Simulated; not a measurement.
# Rh3B2Nd, PBE with spin-orbit coupling: a self-consistent calculation at fixed positions

Program: an electronic-structure code (development build), plane waves with its own PAW datasets. The cell matches entry 1510784 of the Crystallography Open Database, at 1.012 times its volume per atom.

## Input

Lengths are in Å, energies in eV and positions fractional. Keys for the starting density, mixing and convergence are left out.

```yaml
crystal:
  lattice:
    - [5.46519623, 0.0, 0.0]
    - [-2.73259811, 4.73300251, 0.0]
    - [0.0, 0.0, 3.13071502]
  atoms:
    - { symbol: Rh, position: [0.5, 0.0, 0.5], spin: 1, spin_axis: [1.0, 0.0, 0.0] }
    - { symbol: Rh, position: [0.5, 0.5, 0.5], spin: 1, spin_axis: [1.0, 0.0, 0.0] }
    - { symbol: Rh, position: [0.0, 0.5, 0.5], spin: 1, spin_axis: [1.0, 0.0, 0.0] }
    - { symbol: B, position: [0.3333, 0.6667, 0.0] }
    - { symbol: B, position: [0.6666, 0.3333, 0.0] }
    - { symbol: Nd, position: [0.0, 0.0, 0.0], spin: 3, spin_axis: [1.0, 0.0, 0.0] }
kpoints:
  mp_grid: { grid: [4, 4, 6], shift: [0.0, 0.0, 0.5] }
magnetization:
  noncollinear: true
  spin_orbit: true
scf:
  occupations: { method: fermi_dirac }
hamiltonian:
  pseudopotentials: { kind: paw_fr }
  xc: pbe
basis:
  ecutwfc: 420
```

## Result

- Free energy: -26868.0925 eV per cell, -4478.0154 eV per atom (its zero depends on the PAW datasets)
- Energy extrapolated to zero smearing: -26868.0108 eV per cell
- Valence electrons: 71
- k-points at the start of the run: 30
- Spin: spinor wavefunctions
- Total spin moment of the cell: about (3.1, 0.0, 0.0) μB

Electrons near each atom are the smooth valence density's integral over a sphere (radii in Å: Rh 1.40, B 1.15, Nd 1.40). The spheres may overlap, only waves up to 11 Å⁻¹ are summed, and the values aren't ionic charges. The spin moments are the program's own, under a smooth weight round each atom that overlaps its neighbours', so an atom can show some of a neighbour's spin and they needn't add up to the total.

| Atom | Electrons | Spin moment (x, y, z), μB |
|---|---|---|
| Rh 1 | 16.60 | -0.01, 0.00, 0.00 |
| Rh 2 | 16.60 | -0.02, 0.00, 0.00 |
| Rh 3 | 16.60 | -0.02, 0.00, 0.00 |
| B 4 | 2.96 | 0.00, 0.00, 0.00 |
| B 5 | 2.96 | 0.00, 0.00, 0.00 |
| Nd 6 | 11.65 | 2.86, 0.00, 0.00 |

Long-wave Fourier components of the smooth valence density, as its integral over the cell times exp(-iG·r), in electrons:

| h k l | d, Å | Re | Im |
|---|---|---|---|
| 0 1 0 | 4.733 | -6.15 | 0.00 |
| 1 0 0 | 4.733 | -6.16 | 0.00 |
| 1 -1 0 | 4.733 | -6.16 | 0.00 |
| 0 0 1 | 3.131 | -23.4 | 0.00 |
| 1 1 0 | 2.733 | -1.93 | 0.00 |
| 1 -2 0 | 2.733 | -1.93 | 0.00 |
| 2 -1 0 | 2.733 | -1.94 | 0.00 |
| 0 1 1 | 2.611 | 13.7 | 0.00 |
| 0 1 -1 | 2.611 | 13.7 | 0.00 |
| 1 0 1 | 2.611 | 13.7 | 0.00 |
| 1 0 -1 | 2.611 | 13.7 | 0.00 |
| 1 -1 1 | 2.611 | 13.7 | 0.00 |
| 1 -1 -1 | 2.611 | 13.7 | 0.00 |
| 0 2 0 | 2.366 | 28.8 | 0.00 |

This state isn't known to be the ground state. An open f shell has many self-consistent states, and a run often ends in a higher one.
